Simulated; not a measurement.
# VO, r2SCAN +U with spin-orbit coupling: a self-consistent calculation at fixed positions

Program: an electronic-structure code (development build), plane waves with its own PAW datasets. The cell is a known structure type with other elements put in, then strained and with its atoms displaced. It was generated, and needn't be a real material.

## Input

Lengths are in Å, energies in eV and positions fractional. Keys for the starting density, mixing and convergence are left out.

```yaml
crystal:
  lattice:
    - [-0.001074, 2.015471, 2.010126]
    - [2.013725, -0.010808, 2.019859]
    - [2.014807, 2.026286, -0.01189]
  atoms:
    - { symbol: V, position: [0.481482, 0.510912, 0.506752], spin: 2, spin_axis: [0.08105, -0.03169, -0.99621] }
    - { symbol: O, position: [0.983109, 0.04464, 0.999269] }
kpoints:
  mp_grid: { grid: [8, 8, 8], shift: [0.0, 0.0, 0.0] }
magnetization:
  noncollinear: true
  spin_orbit: true
scf:
  occupations: { method: fermi_dirac, width: 0.1227 }
hamiltonian:
  pseudopotentials: { kind: paw_fr }
  xc: r2scan
  hubbard:
    projectors: all-electron-ortho-atomic
    sites: [{ species: V, l: d, u_eff: 5.28 }]
basis:
  ecutwfc: 500
```

## Result

- Free energy: -3483.4335 eV per cell, -1741.7168 eV per atom (its zero depends on the PAW datasets)
- Energy extrapolated to zero smearing: -3483.4335 eV per cell
- Valence electrons: 19
- k-points at the start of the run: 512
- Spin: spinor wavefunctions
- Total spin moment of the cell: about (0.2, -0.1, -3.0) μB

Electrons near each atom are the smooth valence density's integral over a sphere (radii in Å: V 1.40, O 0.95). The spheres may overlap, only waves up to 11 Å⁻¹ are summed, and the values aren't ionic charges. The spin moments are the program's own, under a smooth weight round each atom that overlaps its neighbours', so an atom can show some of a neighbour's spin and they needn't add up to the total.

| Atom | Electrons | Spin moment (x, y, z), μB |
|---|---|---|
| V 1 | 13.24 | 0.20, -0.08, -2.50 |
| O 2 | 6.04 | 0.07, -0.03, -0.81 |

Eigenvalues of the Hubbard occupation matrices (spin and orbital together):

- V 1 3d: 0.04 0.04 0.04 0.13 0.13 0.15 0.15 0.99 0.99 1.00

Long-wave Fourier components of the smooth valence density, as the integral over the cell of the density times exp(-iG·r), in electrons:

| h k l | d, Å | Re | Im |
|---|---|---|---|
| 0 0 1 | 2.342 | -3.19 | 0.32 |
| 0 1 0 | 2.341 | -3.33 | -0.57 |
| 1 0 0 | 2.326 | -3.16 | -0.41 |
| 1 1 1 | 2.324 | -3.23 | -0.68 |
| 1 0 1 | 2.026 | 9.09 | 0.79 |
| 1 1 0 | 2.021 | 9.04 | -0.28 |
| 0 1 1 | 2.015 | 8.91 | -1.52 |
| 0 1 -1 | 1.438 | 5.15 | -0.57 |
| 1 -1 0 | 1.429 | 4.95 | 1.27 |
| 1 1 2 | 1.429 | 5.11 | -0.41 |
| 1 0 -1 | 1.428 | 5.08 | 0.71 |
| 1 2 1 | 1.426 | 4.94 | -0.95 |
| 2 1 1 | 1.423 | 5.06 | 0.31 |
| 1 0 2 | 1.225 | -1.32 | 0.05 |

This state isn't known to be the ground state.
